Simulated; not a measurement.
# FeO3La, PBE: a self-consistent calculation at fixed positions

Program: an electronic-structure code (development build), plane waves with its own PAW datasets. The cell matches entry 1542144 of the Crystallography Open Database, at 0.990 times its volume per atom.

## Input

Lengths are in Å, energies in eV and positions fractional. Keys for the starting density, mixing and convergence are left out.

```yaml
crystal:
  lattice:
    - [3.877204, 0.0, 0.0]
    - [0.0, 3.877204, 0.0]
    - [0.0, 0.0, 3.877204]
  atoms:
    - { symbol: Fe, position: [0.5, 0.5, 0.5] }
    - { symbol: O, position: [0.5, 0.5, 0.0] }
    - { symbol: O, position: [0.0, 0.5, 0.5] }
    - { symbol: O, position: [0.5, 0.0, 0.5] }
    - { symbol: La, position: [0.0, 0.0, 0.0] }
kpoints:
  mp_grid: { grid: [5, 5, 5], shift: [0.0, 0.0, 0.0] }
magnetization:
  spin_polarized: false
scf:
  occupations: { method: fermi_dirac }
  lower_state_search: "off"
hamiltonian:
  pseudopotentials: { kind: paw }
  xc: pbe
basis:
  ecutwfc: 420
```

## Result

- Free energy: -12436.6809 eV per cell, -2487.3362 eV per atom (its zero depends on the PAW datasets)
- Energy extrapolated to zero smearing: -12436.5742 eV per cell
- Valence electrons: 45
- k-points at the start of the run: 10
- Spin: not polarised

Electrons near each atom are the smooth valence density's integral over a sphere (radii in Å: Fe 1.40, O 0.95, La 1.40). The spheres may overlap, only waves up to 11 Å⁻¹ are summed, and the values aren't ionic charges.

| Atom | Electrons |
|---|---|
| Fe 1 | 16.76 |
| O 2 | 5.68 |
| O 3 | 5.68 |
| O 4 | 5.68 |
| La 5 | 8.10 |

Long-wave Fourier components of the smooth valence density, as the integral over the cell of the density times exp(-iG·r), in electrons:

| h k l | d, Å | Re | Im |
|---|---|---|---|
| 0 0 1 | 3.877 | -12.1 | 0.00 |
| 0 1 0 | 3.877 | -12.1 | 0.00 |
| 1 0 0 | 3.877 | -12.1 | 0.00 |
| 0 1 1 | 2.742 | 9.90 | 0.00 |
| 0 1 -1 | 2.742 | 9.90 | 0.00 |
| 1 0 1 | 2.742 | 9.90 | 0.00 |
| 1 0 -1 | 2.742 | 9.90 | 0.00 |
| 1 1 0 | 2.742 | 9.90 | 0.00 |
| 1 -1 0 | 2.742 | 9.90 | 0.00 |
| 1 1 1 | 2.239 | 3.26 | 0.00 |
| 1 1 -1 | 2.239 | 3.26 | 0.00 |
| 1 -1 1 | 2.239 | 3.26 | 0.00 |
| 1 -1 -1 | 2.239 | 3.26 | 0.00 |
| 0 0 2 | 1.939 | 17.9 | 0.00 |

This state isn't known to be the ground state. Spin polarisation was switched off, and a magnetic state may lie much lower.
